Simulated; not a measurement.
# S2KCr, PBE +U with spin-orbit coupling: a self-consistent calculation at fixed positions

Program: an electronic-structure code (development build), plane waves with its own PAW datasets. The cell is strained, with displaced atoms. It was generated, and needn't be a real material.

## Input

Lengths are in Å, energies in eV and positions fractional. Keys for the starting density, mixing and convergence are left out.

```yaml
crystal:
  lattice:
    - [3.542967, -0.001517, 6.7e-05]
    - [-1.772798, 3.068764, -0.001516]
    - [0.001006, -2.048671, 6.91411]
  atoms:
    - { symbol: S, position: [0.153959, 0.482325, 0.840591] }
    - { symbol: S, position: [0.699616, 0.458188, 0.199722] }
    - { symbol: K, position: [0.4955, 0.014037, 0.483662] }
    - { symbol: Cr, position: [0.159601, 0.082221, 0.990337], spin: 3, spin_axis: [0.00014, -0.28409, 0.9588] }
kpoints:
  mp_grid: { grid: [6, 6, 3], shift: [0.5, 0.0, 0.5] }
magnetization:
  noncollinear: true
  spin_orbit: true
scf:
  occupations: { method: cold, width: 0.0684 }
hamiltonian:
  pseudopotentials: { kind: paw_fr }
  xc: pbe
  hubbard:
    projectors: all-electron-ortho-atomic
    sites: [{ species: Cr, l: d, u: 2.16, j: 0.78 }]
basis:
  ecutwfc: 420
```

## Result

- Free energy: -6719.8637 eV per cell, -1679.9659 eV per atom (its zero depends on the PAW datasets)
- Energy extrapolated to zero smearing: -6719.8638 eV per cell
- Valence electrons: 35
- k-points at the start of the run: 108
- Spin: spinor wavefunctions
- Total spin moment of the cell: about (-2.5, -1.0, 1.4) μB

Electrons near each atom are the smooth valence density's integral over a sphere (radii in Å: S 1.32, K 1.40, Cr 1.40). The spheres may overlap, only waves up to 11 Å⁻¹ are summed, and the values aren't ionic charges. The spin moments are the program's own, under a smooth weight round each atom that overlaps its neighbours', so an atom can show some of a neighbour's spin and they needn't add up to the total.

| Atom | Electrons | Spin moment (x, y, z), μB |
|---|---|---|
| S 1 | 5.81 | -0.16, -0.06, 0.09 |
| S 2 | 5.60 | -0.08, -0.03, 0.04 |
| K 3 | 7.96 | -0.01, -0.01, 0.01 |
| Cr 4 | 14.15 | -2.01, -0.81, 1.17 |

Eigenvalues of the Hubbard occupation matrices (spin and orbital together):

- Cr 4 3d: 0.12 0.14 0.16 0.30 0.34 0.51 0.55 0.93 0.94 0.95

Long-wave Fourier components of the smooth valence density, as its integral over the cell times exp(-iG·r), in electrons:

| h k l | d, Å | Re | Im |
|---|---|---|---|
| 0 0 1 | 6.913 | 9.43 | -0.62 |
| 0 0 2 | 3.457 | 11.4 | 3.45 |
| 1 -1 0 | 3.036 | 2.13 | -5.32 |
| 0 1 -1 | 3.035 | 0.98 | -4.81 |
| 1 0 0 | 3.034 | 0.54 | -7.77 |
| 1 -1 1 | 2.944 | 8.25 | -3.51 |
| 1 0 -1 | 2.942 | 5.79 | -10.9 |
| 0 1 0 | 2.941 | 7.89 | -6.05 |
| 0 1 -2 | 2.642 | 13.7 | -5.15 |
| 1 -1 -1 | 2.641 | 14.8 | -3.10 |
| 1 0 1 | 2.639 | 13.2 | -5.09 |
| 1 -1 2 | 2.468 | 1.53 | -4.28 |
| 1 0 -2 | 2.467 | -2.82 | -8.69 |
| 0 1 1 | 2.466 | 1.48 | -3.81 |

This state isn't known to be the ground state.
